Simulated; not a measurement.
# F6MoNa, a composed functional: a self-consistent calculation at fixed positions

Program: an electronic-structure code (development build), plane waves with its own PAW datasets. The cell is strained, with displaced atoms. It was generated, and needn't be a real material.

## Input

Lengths are in Å, energies in eV and positions fractional. Keys for the starting density, mixing and convergence are left out.

```yaml
crystal:
  lattice:
    - [-0.047399, 4.099127, 4.01199]
    - [4.011596, 0.008896, 3.955695]
    - [4.02384, 4.055077, -0.003348]
  atoms:
    - { symbol: F, position: [0.796239, 0.206614, 0.198719] }
    - { symbol: F, position: [0.194148, 0.792508, 0.218296] }
    - { symbol: F, position: [0.229296, 0.775041, 0.7866] }
    - { symbol: F, position: [0.77975, 0.233968, 0.771871] }
    - { symbol: F, position: [0.189826, 0.230576, 0.794117] }
    - { symbol: F, position: [0.784282, 0.798447, 0.208961] }
    - { symbol: Mo, position: [0.986749, 0.005732, 0.990132] }
    - { symbol: Na, position: [0.493493, 0.497768, 0.514376] }
kpoints:
  mp_grid: { grid: [4, 4, 4], shift: [0.5, 0.5, 0.0] }
magnetization:
  spin_polarized: false
scf:
  occupations: { method: fermi_dirac, width: 0.0135 }
  lower_state_search: "off"
hamiltonian:
  pseudopotentials: { kind: paw }
  xc:
    exchange: { pbe: { weight: 1.0, kappa: 0.719, mu: 0.2719 } }
    correlation: pbesol
basis:
  ecutwfc: 420
```

## Result

- Free energy: -11371.9359 eV per cell, -1421.4920 eV per atom (its zero depends on the PAW datasets)
- Energy extrapolated to zero smearing: -11371.9295 eV per cell
- Valence electrons: 65
- k-points at the start of the run: 32
- Spin: not polarised

Electrons near each atom are the smooth valence density's integral over a sphere (radii in Å: F 0.96, Mo 1.40, Na 1.40). The spheres may overlap, only waves up to 11 Å⁻¹ are summed, and the values aren't ionic charges.

| Atom | Electrons |
|---|---|
| F 1 | 6.96 |
| F 2 | 6.84 |
| F 3 | 6.85 |
| F 4 | 6.88 |
| F 5 | 6.90 |
| F 6 | 6.98 |
| Mo 7 | 16.92 |
| Na 8 | 8.36 |

Long-wave Fourier components of the smooth valence density, as the integral over the cell of the density times exp(-iG·r), in electrons:

| h k l | d, Å | Re | Im |
|---|---|---|---|
| 1 0 0 | 4.714 | 12.4 | 0.80 |
| 0 0 1 | 4.646 | 11.6 | 1.56 |
| 1 1 1 | 4.640 | 12.3 | 1.46 |
| 0 1 0 | 4.626 | 10.3 | -0.73 |
| 1 0 1 | 4.072 | 30.1 | 0.19 |
| 0 1 1 | 4.041 | 30.5 | -3.33 |
| 1 1 0 | 3.985 | 30.6 | 0.65 |
| 1 -1 0 | 2.881 | 5.04 | 2.63 |
| 2 1 1 | 2.867 | 5.87 | -0.80 |
| 1 0 -1 | 2.859 | 5.94 | 1.92 |
| 1 1 2 | 2.856 | 5.41 | -1.13 |
| 0 1 -1 | 2.830 | 4.86 | 2.01 |
| 1 2 1 | 2.817 | 5.40 | 0.12 |
| 2 0 1 | 2.467 | -1.90 | 0.53 |

This state isn't known to be the ground state.
